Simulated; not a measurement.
# DyH, a composed functional: a self-consistent calculation at fixed positions

Program: an electronic-structure code (development build), plane waves with its own PAW datasets. The cell is a known structure type with other elements put in, at an estimated volume. It was generated, and needn't be a real material.

## Input

Lengths are in Å, energies in eV and positions fractional. Keys for the starting density, mixing and convergence are left out.

```yaml
crystal:
  lattice:
    - [0.0, 2.401641, 2.401641]
    - [2.401641, 0.0, 2.401641]
    - [2.401641, 2.401641, 0.0]
  atoms:
    - { symbol: Dy, position: [0.0, 0.0, 0.0] }
    - { symbol: H, position: [0.5, 0.5, 0.5] }
kpoints:
  mp_grid: { grid: [4, 4, 4], shift: [0, 0, 0] }
magnetization:
  spin_polarized: false
scf:
  occupations: { method: fermi_dirac }
hamiltonian:
  pseudopotentials: { kind: paw }
  xc:
    exchange: pbe
    correlation: pbe
    exx: [{ coeff: 0.266, omega: 0.555 }, { coeff: 0.081 }]
basis:
  ecutwfc: 420
```

## Result

The hybrid ran on the mesh above. Its free energy and density were then corrected to a 6×6×6 mesh, by adding the change that a PBE run showed between the two meshes.

- Free energy: -10616.1886 eV per cell, -5308.0943 eV per atom (its zero depends on the PAW datasets)
- Valence electrons: 21
- Spin: not polarised

Electrons near each atom are the smooth valence density's integral over a sphere (radii in Å: Dy 1.40, H 0.66). The spheres may overlap, only waves up to 11 Å⁻¹ are summed, and the values aren't ionic charges.

| Atom | Electrons |
|---|---|
| Dy 1 | 18.08 |
| H 2 | 0.67 |

Long-wave Fourier components of the smooth valence density, as its integral over the cell times exp(-iG·r), in electrons:

| h k l | d, Å | Re | Im |
|---|---|---|---|
| 0 1 0 | 2.773 | 11.3 | 0.00 |
| 1 0 0 | 2.773 | 11.3 | 0.00 |
| 1 1 1 | 2.773 | 11.3 | 0.00 |
| 0 0 1 | 2.773 | 11.3 | 0.00 |
| 0 1 1 | 2.402 | 11.2 | 0.00 |
| 1 0 1 | 2.402 | 11.2 | 0.00 |
| 1 1 0 | 2.402 | 11.2 | 0.00 |
| 1 2 1 | 1.698 | 7.26 | 0.00 |
| 2 1 1 | 1.698 | 7.26 | 0.00 |
| 0 1 -1 | 1.698 | 7.26 | 0.00 |
| 1 0 -1 | 1.698 | 7.26 | 0.00 |
| 1 1 2 | 1.698 | 7.30 | 0.00 |
| 1 -1 0 | 1.698 | 7.30 | 0.00 |
| 2 2 1 | 1.448 | 4.92 | 0.00 |

A later search on this cell and these settings reached a lower state, so the state above isn't the ground state.
